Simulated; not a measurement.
# Si4Ir4La2, PBE with spin-orbit coupling: a self-consistent calculation at fixed positions

Program: an electronic-structure code (development build), plane waves with its own PAW datasets. The cell is a known structure type with other elements put in, at an estimated volume. It was generated, and needn't be a real material.

## Input

Lengths are in Å, energies in eV and positions fractional. Keys for the starting density, mixing and convergence are left out.

```yaml
crystal:
  lattice:
    - [0.0, 4.164639, 0.0]
    - [4.255703, 0.0, 0.0]
    - [2.127851, 2.08232, -10.56843]
  atoms:
    - { symbol: Si, position: [0.606, 0.356, 0.288] }
    - { symbol: Si, position: [0.394, 0.644, 0.712] }
    - { symbol: Ir, position: [0.9629, 0.7129, 0.5742] }
    - { symbol: Ir, position: [0.0371, 0.2871, 0.4258] }
    - { symbol: Ir, position: [0.4619, 0.2119, 0.5762] }
    - { symbol: Ir, position: [0.5381, 0.7881, 0.4238] }
    - { symbol: La, position: [0.165, 0.915, 0.17] }
    - { symbol: La, position: [0.835, 0.085, 0.83] }
    - { symbol: Si, position: [0.716, 0.466, 0.068] }
    - { symbol: Si, position: [0.284, 0.534, 0.932] }
kpoints:
  mp_grid: { grid: [5, 4, 2], shift: [0.5, 0.5, 0.0] }
magnetization:
  noncollinear: true
  spin_orbit: true
scf:
  occupations: { method: fermi_dirac }
hamiltonian:
  pseudopotentials: { kind: paw_fr }
  xc: pbe
basis:
  ecutwfc: 420
```

## Result

- Free energy: -62927.7076 eV per cell, -6292.7708 eV per atom (its zero depends on the PAW datasets)
- Energy extrapolated to zero smearing: -62927.5490 eV per cell
- Valence electrons: 106
- k-points at the start of the run: 20
- Spin: spinor wavefunctions, with every site's spin moment under 0.01 μB

Electrons near each atom are the smooth valence density's integral over a sphere (radii in Å: Si 1.40, Ir 1.40, La 1.40). The spheres may overlap, only waves up to 11 Å⁻¹ are summed, and the values aren't ionic charges.

| Atom | Electrons |
|---|---|
| Si 1 | 3.67 |
| Si 2 | 3.67 |
| Ir 3 | 16.07 |
| Ir 4 | 16.07 |
| Ir 5 | 16.07 |
| Ir 6 | 16.07 |
| La 7 | 8.25 |
| La 8 | 8.25 |
| Si 9 | 3.46 |
| Si 10 | 3.46 |

Long-wave Fourier components of the smooth valence density, as its integral over the cell times exp(-iG·r), in electrons:

| h k l | d, Å | Re | Im |
|---|---|---|---|
| 0 0 1 | 10.568 | -43.2 | 0.00 |
| 0 0 2 | 5.284 | 23.6 | 0.00 |
| 0 1 1 | 4.172 | 4.32 | 0.00 |
| 0 1 0 | 4.172 | 4.32 | 0.00 |
| 1 0 0 | 4.086 | 2.27 | 0.00 |
| 1 0 1 | 4.086 | -2.27 | 0.00 |
| 0 1 2 | 3.643 | -0.33 | 0.00 |
| 0 1 -1 | 3.643 | -0.33 | 0.00 |
| 1 0 2 | 3.585 | -6.78 | 0.00 |
| 1 0 -1 | 3.585 | 6.78 | 0.00 |
| 0 0 3 | 3.523 | -14.0 | 0.00 |
| 0 1 3 | 2.999 | -7.36 | 0.00 |
| 0 1 -2 | 2.999 | -7.36 | 0.00 |
| 1 0 3 | 2.967 | -4.19 | 0.00 |

This state isn't known to be the ground state.
